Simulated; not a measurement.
# Mg2V2O6, r2SCAN: a self-consistent calculation at fixed positions

Program: an electronic-structure code (development build), plane waves with its own PAW datasets. The cell matches entry 9009749 of the Crystallography Open Database, at 1.008 times its volume per atom.

## Input

Lengths are in Å, energies in eV and positions fractional. Keys for the starting density, mixing and convergence are left out.

```yaml
crystal:
  lattice:
    - [2.6281493, 5.02671775, 0.0]
    - [2.6281493, -5.02671775, 0.0]
    - [0.0, 0.0, -5.30341781]
  atoms:
    - { symbol: Mg, position: [0.4267, 0.5733, 0.0] }
    - { symbol: Mg, position: [0.5733, 0.4267, 0.5] }
    - { symbol: V, position: [0.0686, 0.9314, 0.989] }
    - { symbol: V, position: [0.9314, 0.0686, 0.489] }
    - { symbol: O, position: [0.2333, 0.2433, 0.736] }
    - { symbol: O, position: [0.7667, 0.7567, 0.236] }
    - { symbol: O, position: [0.7567, 0.7667, 0.736] }
    - { symbol: O, position: [0.2433, 0.2333, 0.236] }
    - { symbol: O, position: [0.233, 0.767, 0.975] }
    - { symbol: O, position: [0.767, 0.233, 0.475] }
kpoints:
  mp_grid: { grid: [4, 4, 4], shift: [0.0, 0.0, 0.5] }
magnetization:
  spin_polarized: true
scf:
  occupations: { method: fermi_dirac }
hamiltonian:
  pseudopotentials: { kind: paw }
  xc: r2scan
basis:
  ecutwfc: 500
```

## Result

- Free energy: -13110.8922 eV per cell, -1311.0892 eV per atom (its zero depends on the PAW datasets)
- Energy extrapolated to zero smearing: -13110.8921 eV per cell
- Valence electrons: 82
- k-points at the start of the run: 14
- Spin: collinear
- Total spin moment of the cell: about 2.0 μB

Electrons near each atom are the smooth valence density's integral over a sphere (radii in Å: Mg 1.40, V 1.40, O 0.95). The spheres may overlap, only waves up to 11 Å⁻¹ are summed, and the values aren't ionic charges. The spin moments are the program's own, from other spheres that don't overlap.

| Atom | Electrons | Spin moment, μB |
|---|---|---|
| Mg 1 | 9.71 | 0.00 |
| Mg 2 | 9.71 | 0.00 |
| V 3 | 13.69 | 0.72 |
| V 4 | 13.69 | 0.72 |
| O 5 | 5.81 | 0.01 |
| O 6 | 5.81 | 0.01 |
| O 7 | 5.81 | 0.01 |
| O 8 | 5.81 | 0.01 |
| O 9 | 5.77 | -0.07 |
| O 10 | 5.77 | -0.07 |

Long-wave Fourier components of the smooth valence density, as the integral over the cell of the density times exp(-iG·r), in electrons:

| h k l | d, Å | Re | Im |
|---|---|---|---|
| 1 -1 0 | 5.027 | 35.3 | 0.00 |
| 1 0 0 | 4.658 | 6.67 | 0.00 |
| 0 1 0 | 4.658 | 6.67 | 0.00 |
| 1 -1 1 | 3.648 | 0.00 | -4.06 |
| 1 -1 -1 | 3.648 | 0.00 | -4.06 |
| 1 0 1 | 3.500 | 2.03 | -23.9 |
| 1 0 -1 | 3.500 | -2.03 | -23.9 |
| 0 1 1 | 3.500 | -2.03 | 23.9 |
| 0 1 -1 | 3.500 | 2.03 | 23.9 |
| 2 -1 0 | 2.826 | 0.13 | 0.00 |
| 1 -2 0 | 2.826 | 0.13 | 0.00 |
| 0 0 2 | 2.652 | 19.5 | 1.63 |
| 1 1 0 | 2.628 | 19.8 | 0.00 |
| 2 -2 0 | 2.513 | 17.5 | 0.00 |

This state isn't known to be the ground state.
